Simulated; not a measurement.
# AgNiSe4In2, r2SCAN +U: a self-consistent calculation at fixed positions

Program: an electronic-structure code (development build), plane waves with its own PAW datasets. The cell is a crystal's, with a point defect. It was generated, and needn't be a real material.

## Input

Lengths are in Å, energies in eV and positions fractional. Keys for the starting density, mixing and convergence are left out.

```yaml
crystal:
  lattice:
    - [-0.027387, 6.030468, 0.058723]
    - [5.927859, -0.027387, -0.115602]
    - [3.061143, 2.945202, -5.712818]
  atoms:
    - { symbol: Ag, position: [0.026641, 0.958742, 0.954926] }
    - { symbol: Ni, position: [0.673693, 0.257548, 0.495535], spin: 2.0 }
    - { symbol: Se, position: [0.359776, 0.337317, 0.796649] }
    - { symbol: Se, position: [0.60114, 0.12409, 0.269379] }
    - { symbol: Se, position: [0.784474, 0.918479, 0.786418] }
    - { symbol: Se, position: [0.141126, 0.620124, 0.215599] }
    - { symbol: In, position: [0.574323, 0.558409, 0.956268] }
    - { symbol: In, position: [0.250479, 0.739096, 0.497413] }
kpoints:
  mp_grid: { grid: [4, 4, 3], shift: [0.0, 0.0, 0.5] }
magnetization:
  spin_polarized: true
scf:
  occupations: { method: fermi_dirac }
  lower_state_search: "off"
hamiltonian:
  pseudopotentials: { kind: paw }
  xc: r2scan
  hubbard:
    projectors: all-electron-ortho-atomic
    sites: [{ species: Ni, l: d, u_eff: 4.99 }]
total_charge: 1
basis:
  ecutwfc: 500
```

## Result

- Free energy: -46592.2442 eV per cell, -5824.0305 eV per atom (its zero depends on the PAW datasets)
- Energy extrapolated to zero smearing: -46592.2435 eV per cell
- Valence electrons: 126
- k-points at the start of the run: 26
- Spin: collinear
- Total spin moment of the cell: about 2.0 μB

Electrons near each atom are the smooth valence density's integral over a sphere (radii in Å: Ag 1.40, Ni 1.38, Se 1.40, In 1.40). The spheres may overlap, only waves up to 11 Å⁻¹ are summed, and the values aren't ionic charges. The spin moments are the program's own, from other spheres that don't overlap.

| Atom | Electrons | Spin moment, μB |
|---|---|---|
| Ag 1 | 18.28 | 0.01 |
| Ni 2 | 17.11 | 1.71 |
| Se 3 | 15.09 | 0.02 |
| Se 4 | 15.18 | 0.02 |
| Se 5 | 15.73 | 0.02 |
| Se 6 | 15.09 | 0.00 |
| In 7 | 11.96 | 0.00 |
| In 8 | 11.29 | 0.00 |

Eigenvalues of the Hubbard occupation matrices (spin up; spin down):

- Ni 2 3d: 0.99 1.00 1.00 1.00 1.00; 0.12 0.13 0.99 1.00 1.00

Long-wave Fourier components of the smooth valence density, as its integral over the cell times exp(-iG·r), in electrons:

| h k l | d, Å | Re | Im |
|---|---|---|---|
| 0 0 1 | 5.680 | 8.02 | 6.34 |
| 1 0 0 | 5.369 | -8.89 | 6.02 |
| 0 1 1 | 5.339 | 6.44 | 21.5 |
| 1 0 1 | 5.284 | 9.73 | -6.11 |
| 0 1 0 | 5.171 | 9.31 | -3.00 |
| 1 -1 0 | 4.244 | -3.42 | -6.44 |
| 1 1 1 | 4.208 | -0.86 | -6.02 |
| 1 -1 -1 | 3.470 | 50.4 | -46.1 |
| 1 1 2 | 3.404 | 37.7 | -32.3 |
| 1 1 0 | 3.359 | 31.7 | 47.1 |
| 1 -1 1 | 3.334 | 38.4 | 49.8 |
| 0 1 2 | 3.248 | 4.26 | 12.8 |
| 1 0 -1 | 3.235 | 17.9 | -5.03 |
| 1 0 2 | 3.179 | -1.73 | -0.76 |

This state isn't known to be the ground state.
